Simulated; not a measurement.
# N2C8Na4Cu2, PBE: a self-consistent calculation at fixed positions

Program: an electronic-structure code (development build), plane waves with its own PAW datasets. The cell is disordered. It was generated, and needn't be a real material.

## Input

Lengths are in Å, energies in eV and positions fractional. Keys for the starting density, mixing and convergence are left out.

```yaml
crystal:
  lattice:
    - [6.334759, 0.664754, -0.529073]
    - [0.176255, 6.889636, -0.356496]
    - [0.251179, 1.063347, 6.987748]
  atoms:
    - { symbol: "N", position: [0.781942, 0.840106, 0.044659] }
    - { symbol: "N", position: [0.07546, 0.772371, 0.73374] }
    - { symbol: C, position: [0.831706, 0.684895, 0.3258] }
    - { symbol: C, position: [0.661951, 0.548902, 0.063472] }
    - { symbol: C, position: [0.973, 0.953, 0.25157] }
    - { symbol: C, position: [0.384211, 0.445667, 0.320306] }
    - { symbol: C, position: [0.177383, 0.050281, 0.57976] }
    - { symbol: C, position: [0.508625, 0.239415, 0.129187] }
    - { symbol: C, position: [0.771956, 0.928553, 0.642855] }
    - { symbol: C, position: [0.164366, 0.690902, 0.395196] }
    - { symbol: Na, position: [0.289926, 0.39989, 0.70355] }
    - { symbol: Na, position: [0.864391, 0.213341, 0.908162] }
    - { symbol: Cu, position: [0.481505, 0.884024, 0.397572] }
    - { symbol: Cu, position: [0.08093, 0.558728, 0.072349] }
    - { symbol: Na, position: [0.356293, 0.93751, 0.951068] }
    - { symbol: Na, position: [0.80445, 0.285628, 0.421152] }
kpoints:
  mp_grid: { grid: [3, 3, 3], shift: [0.5, 0.5, 0.0] }
magnetization:
  spin_polarized: false
scf:
  occupations: { method: fermi_dirac }
  lower_state_search: "off"
hamiltonian:
  pseudopotentials: { kind: paw }
  xc: pbe
basis:
  ecutwfc: 420
```

## Result

- Free energy: -21926.6813 eV per cell, -1370.4176 eV per atom (its zero depends on the PAW datasets)
- Energy extrapolated to zero smearing: -21926.5050 eV per cell
- Valence electrons: 116
- k-points at the start of the run: 14
- Spin: not polarised

Electrons near each atom are the smooth valence density's integral over a sphere (radii in Å: N 1.02, C 1.06, Na 1.40, Cu 1.40). The spheres may overlap, only waves up to 11 Å⁻¹ are summed, and the values aren't ionic charges.

| Atom | Electrons |
|---|---|
| N 1 | 4.25 |
| N 2 | 4.22 |
| C 3 | 3.06 |
| C 4 | 2.99 |
| C 5 | 3.03 |
| C 6 | 3.06 |
| C 7 | 3.00 |
| C 8 | 3.04 |
| C 9 | 2.96 |
| C 10 | 3.06 |
| Na 11 | 8.19 |
| Na 12 | 8.19 |
| Cu 13 | 17.91 |
| Cu 14 | 17.98 |
| Na 15 | 8.18 |
| Na 16 | 8.23 |

Long-wave Fourier components of the smooth valence density, as its integral over the cell times exp(-iG·r), in electrons:

| h k l | d, Å | Re | Im |
|---|---|---|---|
| 0 0 1 | 7.030 | 5.21 | -16.1 |
| 0 1 0 | 6.801 | 1.67 | 13.6 |
| 1 0 0 | 6.328 | 4.89 | -6.97 |
| 0 1 1 | 5.167 | -3.26 | 3.11 |
| 1 1 0 | 4.987 | -10.9 | 6.02 |
| 1 0 -1 | 4.812 | 11.7 | -7.78 |
| 0 1 -1 | 4.650 | -26.3 | -4.07 |
| 1 0 1 | 4.602 | 25.7 | 4.35 |
| 1 -1 0 | 4.345 | -29.6 | 10.7 |
| 1 1 1 | 4.150 | -7.98 | 20.7 |
| 1 1 -1 | 3.990 | -1.37 | 4.02 |
| 1 -1 -1 | 3.869 | -4.93 | -20.3 |
| 1 -1 1 | 3.544 | -6.28 | 7.22 |
| 0 0 2 | 3.515 | 17.6 | 10.0 |

This state isn't known to be the ground state.
